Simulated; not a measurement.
# Li2Mn2V2O8, PBE +U: a self-consistent calculation at fixed positions

Program: an electronic-structure code (development build), plane waves with its own PAW datasets. The cell is a known structure type with other elements put in, at an estimated volume. It was generated, and needn't be a real material.

## Input

Lengths are in Å, energies in eV and positions fractional. Keys for the starting density, mixing and convergence are left out.

```yaml
crystal:
  lattice:
    - [2.89178748, 4.3857439, 0.0]
    - [2.89178748, -4.3857439, 0.0]
    - [0.0, 0.0, -6.38450887]
  atoms:
    - { symbol: Li, position: [0.6637, 0.3363, 0.75] }
    - { symbol: Li, position: [0.3363, 0.6637, 0.25] }
    - { symbol: Mn, position: [0.0, 0.0, 0.0] }
    - { symbol: Mn, position: [0.0, 0.0, 0.5] }
    - { symbol: V, position: [0.35663, 0.64337, 0.75] }
    - { symbol: V, position: [0.64337, 0.35663, 0.25] }
    - { symbol: O, position: [0.72025, 0.76075, 0.75] }
    - { symbol: O, position: [0.27975, 0.23925, 0.25] }
    - { symbol: O, position: [0.76075, 0.72025, 0.25] }
    - { symbol: O, position: [0.23925, 0.27975, 0.75] }
    - { symbol: O, position: [0.246, 0.754, 0.96772] }
    - { symbol: O, position: [0.754, 0.246, 0.46772] }
    - { symbol: O, position: [0.754, 0.246, 0.03228] }
    - { symbol: O, position: [0.246, 0.754, 0.53228] }
kpoints:
  mp_grid: { grid: [4, 4, 3], shift: [0.0, 0.0, 0.5] }
magnetization:
  spin_polarized: true
scf:
  occupations: { method: fermi_dirac }
hamiltonian:
  pseudopotentials: { kind: paw }
  xc: pbe
  hubbard:
    projectors: all-electron-ortho-atomic
    sites:
      - { species: Mn, l: d, u_eff: 2.29 }
      - { species: V, l: d, u_eff: 2.93 }
total_charge: 1
basis:
  ecutwfc: 420
```

## Result

- Free energy: -18581.0700 eV per cell, -1327.2193 eV per atom (its zero depends on the PAW datasets)
- Energy extrapolated to zero smearing: -18581.0066 eV per cell
- Valence electrons: 109
- k-points at the start of the run: 14
- Spin: collinear
- Total spin moment of the cell: about 9.0 μB

Electrons near each atom are the smooth valence density's integral over a sphere (radii in Å: Li 1.40, Mn 1.40, V 1.40, O 0.95). The spheres may overlap, only waves up to 11 Å⁻¹ are summed, and the values aren't ionic charges. The spin moments are the program's own, from other spheres that don't overlap.

| Atom | Electrons | Spin moment, μB |
|---|---|---|
| Li 1 | 3.21 | 0.00 |
| Li 2 | 3.21 | 0.00 |
| Mn 3 | 13.93 | 3.98 |
| Mn 4 | 13.93 | 3.98 |
| V 5 | 14.53 | 0.14 |
| V 6 | 14.53 | 0.14 |
| O 7 | 5.70 | -0.02 |
| O 8 | 5.70 | -0.02 |
| O 9 | 5.70 | -0.02 |
| O 10 | 5.70 | -0.02 |
| O 11 | 5.70 | -0.06 |
| O 12 | 5.70 | -0.06 |
| O 13 | 5.70 | -0.06 |
| O 14 | 5.70 | -0.06 |

Long-wave Fourier components of the smooth valence density, as its integral over the cell times exp(-iG·r), in electrons:

| h k l | d, Å | Re | Im |
|---|---|---|---|
| 0 1 0 | 4.828 | 8.96 | 0.00 |
| 1 0 0 | 4.828 | 8.96 | 0.00 |
| 1 -1 0 | 4.386 | 16.9 | 0.00 |
| 0 1 1 | 3.851 | -15.4 | 0.00 |
| 0 1 -1 | 3.851 | 15.4 | 0.00 |
| 1 0 1 | 3.851 | 15.4 | 0.00 |
| 1 0 -1 | 3.851 | -15.4 | 0.00 |
| 1 -1 1 | 3.615 | -18.9 | 0.00 |
| 1 -1 -1 | 3.615 | 18.9 | 0.00 |
| 0 0 2 | 3.192 | -1.09 | 0.00 |
| 1 1 0 | 2.892 | 39.5 | 0.00 |
| 0 1 2 | 2.663 | 31.5 | 0.00 |
| 0 1 -2 | 2.663 | 31.5 | 0.00 |
| 1 0 2 | 2.663 | 31.5 | 0.00 |

This state isn't known to be the ground state.
